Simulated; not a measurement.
# B2Tm, a composed functional: a self-consistent calculation at fixed positions

Program: an electronic-structure code (development build), plane waves with its own PAW datasets. The cell is a known structure type with other elements put in, at an estimated volume. It was generated, and needn't be a real material.

## Input

Lengths are in Å, energies in eV and positions fractional. Keys for the starting density, mixing and convergence are left out.

```yaml
crystal:
  lattice:
    - [3.334353, 0.0, 0.0]
    - [-1.667177, 2.887638, 0.0]
    - [0.0, 0.0, 3.599686]
  atoms:
    - { symbol: B, position: [0.3333, 0.6667, 0.5] }
    - { symbol: B, position: [0.6666, 0.3333, 0.5] }
    - { symbol: Tm, position: [0.0, 0.0, 0.0] }
kpoints:
  mp_grid: { grid: [4, 4, 3], shift: [0, 0, 0] }
magnetization:
  spin_polarized: false
scf:
  occupations: { method: fermi_dirac }
hamiltonian:
  pseudopotentials: { kind: paw }
  xc:
    exchange: pbe
    correlation: pbe
    exx: { coeff: 0.228, omega: 0.314 }
basis:
  ecutwfc: 420
```

## Result

The hybrid ran on the mesh above. Its free energy and density were then corrected to a 6×6×5 mesh, by adding the change that a PBE run showed between the two meshes.

- Free energy: -13222.2749 eV per cell, -4407.4250 eV per atom (its zero depends on the PAW datasets)
- Valence electrons: 29
- k-points at the start of the run: 14
- Spin: not polarised

Electrons near each atom are the smooth valence density's integral over a sphere (radii in Å: B 1.15, Tm 1.40). The spheres may overlap, only waves up to 11 Å⁻¹ are summed, and the values aren't ionic charges.

| Atom | Electrons |
|---|---|
| B 1 | 2.95 |
| B 2 | 2.95 |
| Tm 3 | 21.03 |

Long-wave Fourier components of the smooth valence density, as its integral over the cell times exp(-iG·r), in electrons:

| h k l | d, Å | Re | Im |
|---|---|---|---|
| 0 0 1 | 3.600 | 13.7 | 0.00 |
| 0 1 0 | 2.888 | 13.9 | 0.00 |
| 1 0 0 | 2.888 | 13.9 | 0.00 |
| 1 -1 0 | 2.888 | 13.9 | 0.00 |
| 0 1 1 | 2.252 | 13.5 | 0.00 |
| 0 1 -1 | 2.252 | 13.5 | 0.00 |
| 1 0 1 | 2.252 | 13.5 | 0.00 |
| 1 0 -1 | 2.252 | 13.5 | 0.00 |
| 1 -1 1 | 2.252 | 13.5 | 0.00 |
| 1 -1 -1 | 2.252 | 13.5 | 0.00 |
| 0 0 2 | 1.800 | 10.7 | 0.00 |
| 1 -2 0 | 1.667 | 9.55 | 0.00 |
| 1 1 0 | 1.667 | 9.55 | 0.00 |
| 2 -1 0 | 1.667 | 9.60 | 0.00 |

A later search on this cell and these settings reached a state 172 meV per atom lower, so the state above isn't the ground state.
